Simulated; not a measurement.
# Pb2Sb2O4Cl2, r2SCAN: a self-consistent calculation at fixed positions

Program: an electronic-structure code (development build), plane waves with its own PAW datasets. The cell is disordered. It was generated, and needn't be a real material.

## Input

Lengths are in Å, energies in eV and positions fractional. Keys for the starting density, mixing and convergence are left out.

```yaml
crystal:
  lattice:
    - [6.382103, -0.062597, -0.144859]
    - [-0.972849, 5.283107, -1.398676]
    - [-1.191039, -0.374579, 6.039706]
  atoms:
    - { symbol: Pb, position: [0.307779, 0.538604, 0.6788] }
    - { symbol: Pb, position: [0.026137, 0.071193, 0.204982] }
    - { symbol: Sb, position: [0.700446, 0.51816, 0.06477] }
    - { symbol: Sb, position: [0.907993, 0.177186, 0.728139] }
    - { symbol: O, position: [0.139281, 0.690096, 0.329786] }
    - { symbol: O, position: [0.401803, 0.046831, 0.762574] }
    - { symbol: O, position: [0.290693, 0.444559, 0.124861] }
    - { symbol: O, position: [0.942213, 0.704713, 0.567264] }
    - { symbol: Cl, position: [0.528511, 0.811544, 0.415329] }
    - { symbol: Cl, position: [0.59758, 0.325626, 0.417412] }
kpoints:
  mp_grid: { grid: [3, 4, 3], shift: [0.0, 0.0, 0.0] }
magnetization:
  spin_polarized: false
scf:
  occupations: { method: fermi_dirac }
  lower_state_search: "off"
hamiltonian:
  pseudopotentials: { kind: paw }
  xc: r2scan
basis:
  ecutwfc: 500
```

## Result

- Free energy: -41267.1284 eV per cell, -4126.7128 eV per atom (its zero depends on the PAW datasets)
- Energy extrapolated to zero smearing: -41267.0388 eV per cell
- Valence electrons: 96
- k-points at the start of the run: 19
- Spin: not polarised

Electrons near each atom are the smooth valence density's integral over a sphere (radii in Å: Pb 1.40, Sb 1.40, O 0.95, Cl 1.28). The spheres may overlap, only waves up to 11 Å⁻¹ are summed, and the values aren't ionic charges.

| Atom | Electrons |
|---|---|
| Pb 1 | 11.81 |
| Pb 2 | 11.82 |
| Sb 3 | 12.74 |
| Sb 4 | 12.79 |
| O 5 | 5.33 |
| O 6 | 5.34 |
| O 7 | 5.38 |
| O 8 | 5.35 |
| Cl 9 | 6.16 |
| Cl 10 | 6.19 |

Long-wave Fourier components of the smooth valence density, as its integral over the cell times exp(-iG·r), in electrons:

| h k l | d, Å | Re | Im |
|---|---|---|---|
| 1 0 0 | 6.034 | 6.17 | -0.31 |
| 0 0 1 | 5.704 | -5.39 | 0.16 |
| 0 1 0 | 5.171 | -11.2 | -4.52 |
| 1 0 -1 | 4.876 | -1.79 | 7.65 |
| 0 1 -1 | 4.646 | -11.6 | -9.97 |
| 1 -1 0 | 4.531 | 7.65 | 6.95 |
| 1 -1 1 | 3.682 | -0.90 | -15.1 |
| 1 1 -1 | 3.681 | 3.87 | -10.9 |
| 1 0 1 | 3.667 | 1.26 | 3.34 |
| 1 1 0 | 3.513 | 17.8 | -2.81 |
| 1 -1 -1 | 3.428 | 21.3 | 4.92 |
| 0 1 1 | 3.334 | 1.83 | -4.92 |
| 2 0 -1 | 3.038 | 15.1 | -1.72 |
| 2 0 0 | 3.017 | 2.63 | 5.95 |

This state isn't known to be the ground state.
